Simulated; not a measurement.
# Pd2Co2O4, a composed functional: a self-consistent calculation at fixed positions

Program: an electronic-structure code (development build), plane waves with its own PAW datasets. The cell is a slab in vacuum. It was generated, and needn't be a real material.

## Input

Lengths are in Å, energies in eV and positions fractional. Keys for the starting density, mixing and convergence are left out.

```yaml
crystal:
  lattice:
    - [6.087296, 0.0, 0.0]
    - [-0.605572, -2.778351, 0.0]
    - [0.0, 0.0, 20.96576302]
  atoms:
    - { symbol: Pd, position: [0.982858, 0.133584, 0.41738675] }
    - { symbol: Pd, position: [0.924551, 0.641242, 0.53526506] }
    - { symbol: Co, position: [0.472081, 0.849718, 0.47775155] }
    - { symbol: Co, position: [0.371531, 0.315029, 0.59457712] }
    - { symbol: O, position: [0.305087, 0.244571, 0.43938156] }
    - { symbol: O, position: [0.272912, 0.723694, 0.54501571] }
    - { symbol: O, position: [0.659651, 0.979899, 0.40542288] }
    - { symbol: O, position: [0.608927, 0.441477, 0.5236184] }
kpoints:
  mp_grid: { grid: [3, 6, 1], shift: [0.0, 0.0, 0.0] }
magnetization:
  spin_polarized: false
scf:
  occupations: { method: fermi_dirac }
  lower_state_search: "off"
hamiltonian:
  pseudopotentials: { kind: paw }
  xc: { exchange: { slater: 0.51, rpbe: 0.49 }, correlation: pbe }
efield:
  axis: 3
  dipole_correction: true
basis:
  ecutwfc: 420
```

## Result

- Free energy: -26155.2486 eV per cell, -3269.4061 eV per atom (its zero depends on the PAW datasets)
- Energy extrapolated to zero smearing: -26155.0927 eV per cell
- Valence electrons: 94
- k-points at the start of the run: 10
- Spin: not polarised

Electrons near each atom are the smooth valence density's integral over a sphere (radii in Å: Pd 1.40, Co 1.39, O 0.95). The spheres may overlap, only waves up to 11 Å⁻¹ are summed, and the values aren't ionic charges.

| Atom | Electrons |
|---|---|
| Pd 1 | 17.36 |
| Pd 2 | 17.39 |
| Co 3 | 18.09 |
| Co 4 | 16.97 |
| O 5 | 5.59 |
| O 6 | 5.71 |
| O 7 | 5.46 |
| O 8 | 5.69 |

Long-wave Fourier components of the smooth valence density, as its integral over the cell times exp(-iG·r), in electrons:

| h k l | d, Å | Re | Im |
|---|---|---|---|
| 0 0 1 | 20.966 | -85.6 | -0.89 |
| 0 0 2 | 10.483 | 63.3 | 1.41 |
| 0 0 3 | 6.989 | -34.4 | -1.24 |
| 1 0 0 | 5.948 | -6.00 | -7.38 |
| 1 0 1 | 5.722 | 12.5 | -0.79 |
| 1 0 -1 | 5.722 | -1.06 | 13.0 |
| 0 0 4 | 5.241 | 7.32 | 0.25 |
| 1 0 2 | 5.173 | -15.5 | 7.67 |
| 1 0 -2 | 5.173 | 5.27 | -13.0 |
| 1 0 3 | 4.529 | 13.7 | -10.1 |
| 1 0 -3 | 4.529 | -4.31 | 6.69 |
| 0 0 5 | 4.193 | 11.1 | 1.45 |
| 1 0 4 | 3.932 | -8.11 | 6.96 |
| 1 0 -4 | 3.932 | -1.96 | 4.46 |

This state isn't known to be the ground state.
